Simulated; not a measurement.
# SeSc, r2SCANh: a self-consistent calculation at fixed positions

Program: an electronic-structure code (development build), plane waves with its own PAW datasets. The cell is a known structure type with other elements put in, then strained and with its atoms displaced. It was generated, and needn't be a real material.

## Input

Lengths are in Å, energies in eV and positions fractional. Keys for the starting density, mixing and convergence are left out.

```yaml
crystal:
  lattice:
    - [0.00766, 2.700119, 2.707748]
    - [2.706394, 0.000328, 2.71508]
    - [2.696397, 2.697454, 0.010325]
  atoms:
    - { symbol: Se, position: [0.059804, 0.026699, 0.98829] }
    - { symbol: Sc, position: [0.460861, 0.511009, 0.54292] }
kpoints:
  mp_grid: { grid: [4, 4, 4], shift: [0, 0, 0] }
magnetization:
  spin_polarized: false
scf:
  occupations: { method: fermi_dirac }
hamiltonian:
  pseudopotentials: { kind: paw }
  xc: r2scanh
basis:
  ecutwfc: 500
```

## Result

The hybrid ran on the mesh above. Its free energy and density were then corrected to a 6×6×6 mesh, by adding the change that an r2SCAN run showed between the two meshes.

- Free energy: -7621.2769 eV per cell, -3810.6385 eV per atom (its zero depends on the PAW datasets)
- Valence electrons: 27
- k-points at the start of the run: 36
- Spin: not polarised

Electrons near each atom are the smooth valence density's integral over a sphere (radii in Å: Se 1.40, Sc 1.40). The spheres may overlap, only waves up to 11 Å⁻¹ are summed, and the values aren't ionic charges.

| Atom | Electrons |
|---|---|
| Se 1 | 15.41 |
| Sc 2 | 9.68 |

Long-wave Fourier components of the smooth valence density, as the integral over the cell of the density times exp(-iG·r), in electrons:

| h k l | d, Å | Re | Im |
|---|---|---|---|
| 1 1 1 | 3.126 | 3.52 | -4.53 |
| 0 1 0 | 3.125 | 4.58 | -1.44 |
| 1 0 0 | 3.114 | 4.10 | -5.77 |
| 0 0 1 | 3.110 | 4.91 | 2.59 |
| 1 1 0 | 2.706 | 14.4 | -4.22 |
| 1 0 1 | 2.699 | 15.4 | -3.14 |
| 0 1 1 | 2.697 | 15.5 | -2.87 |
| 1 2 1 | 1.917 | 9.73 | -5.05 |
| 2 1 1 | 1.912 | 8.69 | -4.99 |
| 0 1 -1 | 1.910 | 10.9 | -1.02 |
| 1 -1 0 | 1.909 | 10.9 | -0.36 |
| 1 1 2 | 1.907 | 10.4 | -4.22 |
| 1 0 -1 | 1.904 | 9.96 | -1.36 |
| 2 2 1 | 1.634 | 0.35 | -5.45 |

This state isn't known to be the ground state.
